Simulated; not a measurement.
# TbRh, PBE: a self-consistent calculation at fixed positions

Program: an electronic-structure code (development build), plane waves with its own PAW datasets. The cell is strained, with displaced atoms. It was generated, and needn't be a real material.

## Input

Lengths are in Å, energies in eV and positions fractional. Keys for the starting density, mixing and convergence are left out.

```yaml
crystal:
  lattice:
    - [3.501017, -0.024246, -0.105003]
    - [-0.024246, 3.457144, -0.169695]
    - [-0.105003, -0.169695, 3.459417]
  atoms:
    - { symbol: Tb, position: [0.520927, 0.509254, 0.471101] }
    - { symbol: Rh, position: [0.964199, 0.980921, 0.978931] }
kpoints:
  mp_grid: { grid: [5, 5, 5], shift: [0.5, 0.5, 0.0] }
magnetization:
  spin_polarized: true
scf:
  occupations: { method: gaussian, width: 0.2147 }
hamiltonian:
  pseudopotentials: { kind: paw }
  xc: pbe
basis:
  ecutwfc: 420
```

## Result

- Free energy: -16348.0239 eV per cell, -8174.0120 eV per atom (its zero depends on the PAW datasets)
- Energy extrapolated to zero smearing: -16347.9573 eV per cell
- Valence electrons: 36
- k-points at the start of the run: 63
- Spin: collinear
- Total spin moment of the cell: about 6.0 μB

Electrons near each atom are the smooth valence density's integral over a sphere (radii in Å: Tb 1.40, Rh 1.40). The spheres may overlap, only waves up to 11 Å⁻¹ are summed, and the values aren't ionic charges. The spin moments are the program's own, from other spheres that don't overlap.

| Atom | Electrons | Spin moment, μB |
|---|---|---|
| Tb 1 | 16.86 | 5.89 |
| Rh 2 | 16.22 | 0.02 |

Long-wave Fourier components of the smooth valence density, as its integral over the cell times exp(-iG·r), in electrons:

| h k l | d, Å | Re | Im |
|---|---|---|---|
| 1 0 0 | 3.496 | -0.98 | 4.41 |
| 0 1 0 | 3.444 | -0.83 | 2.19 |
| 0 0 1 | 3.442 | -0.66 | -0.72 |
| 0 1 -1 | 2.564 | 19.0 | -2.50 |
| 1 0 -1 | 2.532 | 18.5 | -2.21 |
| 1 -1 0 | 2.476 | 18.5 | 0.22 |
| 1 1 0 | 2.431 | 17.5 | 1.15 |
| 1 0 1 | 2.381 | 17.2 | 3.44 |
| 0 1 1 | 2.323 | 16.9 | 3.18 |
| 1 1 -1 | 2.100 | -0.62 | 4.45 |
| 1 -1 1 | 2.037 | -1.17 | 0.76 |
| 1 -1 -1 | 1.985 | -0.78 | 1.72 |
| 1 1 1 | 1.888 | -1.69 | 2.80 |
| 2 0 0 | 1.748 | 10.7 | 0.69 |

This state isn't known to be the ground state. An open f shell has many self-consistent states, and a run often ends in a higher one.
